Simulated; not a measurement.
# BiCl2, RPBE: a self-consistent calculation at fixed positions

Program: an electronic-structure code (development build), plane waves with its own PAW datasets. The system is an isolated atom, molecule or cluster in a periodic box.

## Input

Lengths are in Å, energies in eV and positions fractional. Keys for the starting density, mixing and convergence are left out.

```yaml
crystal:
  lattice:
    - [14.124061, 0.0, 0.0]
    - [0.0, 13.664876, 0.0]
    - [0.0, 0.0, 13.060666]
  atoms:
    - { symbol: Bi, position: [0.539665967, 0.517001241, 0.436231739] }
    - { symbol: Cl, position: [0.403388022, 0.583056811, 0.482360732] }
    - { symbol: Cl, position: [0.596611978, 0.416943189, 0.563768261] }
kpoints:
  mp_grid: { grid: [1, 1, 1], shift: [0.0, 0.0, 0.0] }
magnetization:
  spin_polarized: true
scf:
  occupations: { method: fermi_dirac, width: 0.0122 }
hamiltonian:
  pseudopotentials: { kind: paw }
  xc: rpbe
basis:
  ecutwfc: 420
```

## Result

- Free energy: -14579.5013 eV per cell, -4859.8338 eV per atom (its zero depends on the PAW datasets)
- Energy extrapolated to zero smearing: -14579.5013 eV per cell
- Valence electrons: 29
- k-points at the start of the run: 1
- Spin: collinear
- Total spin moment of the cell: about 1.0 μB

Electrons near each atom are the smooth valence density's integral over a sphere (radii in Å: Bi 1.40, Cl 1.28). The spheres may overlap, only waves up to 11 Å⁻¹ are summed, and the values aren't ionic charges. The spin moments are the program's own, from other spheres that don't overlap.

| Atom | Electrons | Spin moment, μB |
|---|---|---|
| Bi 1 | 13.02 | 0.11 |
| Cl 2 | 6.35 | 0.06 |
| Cl 3 | 6.28 | 0.05 |

Long-wave Fourier components of the smooth valence density, as its integral over the cell times exp(-iG·r), in electrons:

| h k l | d, Å | Re | Im |
|---|---|---|---|
| 1 0 0 | 14.124 | -25.1 | 3.52 |
| 0 1 0 | 13.665 | -26.0 | 1.48 |
| 0 0 1 | 13.061 | -26.2 | -3.57 |
| 1 1 0 | 9.821 | 26.1 | -4.76 |
| 1 -1 0 | 9.821 | 19.3 | -1.98 |
| 1 0 1 | 9.589 | 22.1 | 0.77 |
| 1 0 -1 | 9.589 | 23.3 | -6.48 |
| 0 1 1 | 9.442 | 25.7 | 2.09 |
| 0 1 -1 | 9.442 | 21.3 | -5.22 |
| 1 1 1 | 7.849 | -25.1 | 1.18 |
| 1 1 -1 | 7.849 | -22.1 | 7.23 |
| 1 -1 1 | 7.849 | -15.1 | -2.99 |
| 1 -1 -1 | 7.849 | -19.5 | 5.64 |
| 2 0 0 | 7.062 | 15.7 | -6.18 |

This state isn't known to be the ground state.
